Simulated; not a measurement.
# CuN2Br2, a composed functional +U: a self-consistent calculation at fixed positions

Program: an electronic-structure code (development build), plane waves with its own PAW datasets. The cell is a known structure type with other elements put in, at an estimated volume. It was generated, and needn't be a real material.

## Input

Lengths are in Å, energies in eV and positions fractional. Keys for the starting density, mixing and convergence are left out.

```yaml
crystal:
  lattice:
    - [1.86120332, 3.22369254, 0.0]
    - [-1.86120332, 3.22369254, 0.0]
    - [0.0, 0.0, 6.40869092]
  atoms:
    - { symbol: Cu, position: [0.0, 0.0, 0.0] }
    - { symbol: "N", position: [0.33333, 0.33334, 0.2759] }
    - { symbol: "N", position: [0.66667, 0.66666, 0.7241] }
    - { symbol: Br, position: [0.33333, 0.33334, 0.622] }
    - { symbol: Br, position: [0.66667, 0.66666, 0.378] }
kpoints:
  mp_grid: { grid: [6, 6, 3], shift: [0.0, 0.0, 0.5] }
magnetization:
  spin_polarized: false
scf:
  occupations: { method: fermi_dirac, width: 0.1132 }
  lower_state_search: "off"
hamiltonian:
  pseudopotentials: { kind: paw }
  xc: { exchange: { rpw86: 0.38, slater: 0.62 }, correlation: lda }
  hubbard:
    projectors: all-electron-ortho-atomic
    sites: [{ species: Cu, l: d, u_eff: 4.06 }]
basis:
  ecutwfc: 420
```

## Result

- Free energy: -12866.8024 eV per cell, -2573.3605 eV per atom (its zero depends on the PAW datasets)
- Energy extrapolated to zero smearing: -12866.7297 eV per cell
- Valence electrons: 43
- k-points at the start of the run: 17
- Spin: not polarised

Electrons near each atom are the smooth valence density's integral over a sphere (radii in Å: Cu 1.40, N 1.02, Br 1.40). The spheres may overlap, only waves up to 11 Å⁻¹ are summed, and the values aren't ionic charges.

| Atom | Electrons |
|---|---|
| Cu 1 | 17.95 |
| N 2 | 4.49 |
| N 3 | 4.49 |
| Br 4 | 6.23 |
| Br 5 | 6.23 |

Eigenvalues of the Hubbard occupation matrices (for one spin):

- Cu 1 3d: 0.98 0.98 1.00 1.00 1.00

Long-wave Fourier components of the smooth valence density, as its integral over the cell times exp(-iG·r), in electrons:

| h k l | d, Å | Re | Im |
|---|---|---|---|
| 0 0 1 | 6.409 | 8.18 | 0.00 |
| 1 1 0 | 3.224 | 8.45 | 0.00 |
| 0 1 0 | 3.224 | 8.45 | 0.00 |
| 1 0 0 | 3.224 | 8.45 | 0.00 |
| 0 0 2 | 3.204 | 8.70 | 0.00 |
| 0 1 1 | 2.880 | 14.3 | 0.00 |
| 0 1 -1 | 2.880 | 19.0 | 0.00 |
| 1 0 1 | 2.880 | 14.3 | 0.00 |
| 1 0 -1 | 2.880 | 19.0 | 0.00 |
| 1 1 1 | 2.880 | 19.0 | 0.00 |
| 1 1 -1 | 2.880 | 14.3 | 0.00 |
| 0 1 2 | 2.273 | 13.7 | 0.00 |
| 0 1 -2 | 2.273 | 15.8 | 0.00 |
| 1 0 2 | 2.273 | 13.7 | 0.00 |

This state isn't known to be the ground state.
